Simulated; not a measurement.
# YKS2, PBE: a self-consistent calculation at fixed positions

Program: an electronic-structure code (development build), plane waves with its own PAW datasets. The cell is disordered. It was generated, and needn't be a real material.

## Input

Lengths are in Å, energies in eV and positions fractional. Keys for the starting density, mixing and convergence are left out.

```yaml
crystal:
  lattice:
    - [4.875922, 0.302734, 0.09142]
    - [0.589898, 5.146597, -0.027837]
    - [-0.105772, 0.203672, 4.71041]
  atoms:
    - { symbol: "Y", position: [0.74337, 0.923803, 0.734886] }
    - { symbol: K, position: [0.330594, 0.48041, 0.034188] }
    - { symbol: S, position: [0.07892, 0.014468, 0.235049] }
    - { symbol: S, position: [0.873212, 0.413917, 0.460726] }
kpoints:
  mp_grid: { grid: [4, 4, 4], shift: [0.0, 0.0, 0.0] }
magnetization:
  spin_polarized: false
scf:
  occupations: { method: fermi_dirac }
  lower_state_search: "off"
hamiltonian:
  pseudopotentials: { kind: paw }
  xc: pbe
basis:
  ecutwfc: 420
```

## Result

- Free energy: -7193.2280 eV per cell, -1798.3070 eV per atom (its zero depends on the PAW datasets)
- Energy extrapolated to zero smearing: -7193.2118 eV per cell
- Valence electrons: 32
- k-points at the start of the run: 36
- Spin: not polarised

Electrons near each atom are the smooth valence density's integral over a sphere (radii in Å: Y 1.40, K 1.40, S 1.32). The spheres may overlap, only waves up to 11 Å⁻¹ are summed, and the values aren't ionic charges.

| Atom | Electrons |
|---|---|
| Y 1 | 8.68 |
| K 2 | 7.89 |
| S 3 | 5.25 |
| S 4 | 5.25 |

Long-wave Fourier components of the smooth valence density, as the integral over the cell of the density times exp(-iG·r), in electrons:

| h k l | d, Å | Re | Im |
|---|---|---|---|
| 0 1 0 | 5.097 | 0.58 | 0.04 |
| 1 0 0 | 4.811 | 3.58 | 2.77 |
| 0 0 1 | 4.713 | 2.00 | 0.60 |
| 1 1 0 | 3.852 | 1.38 | 5.66 |
| 0 1 1 | 3.524 | -6.42 | 4.53 |
| 0 1 -1 | 3.400 | 0.61 | -3.26 |
| 1 0 -1 | 3.379 | 3.50 | -4.89 |
| 1 0 1 | 3.354 | -12.2 | -10.6 |
| 1 -1 0 | 3.228 | 5.45 | 7.37 |
| 1 1 1 | 3.014 | -2.59 | 1.49 |
| 1 1 -1 | 2.952 | 8.27 | 11.2 |
| 1 -1 -1 | 2.698 | 9.02 | 3.77 |
| 1 -1 1 | 2.630 | 0.16 | 3.51 |
| 0 2 0 | 2.549 | 9.33 | 5.88 |

This state isn't known to be the ground state.
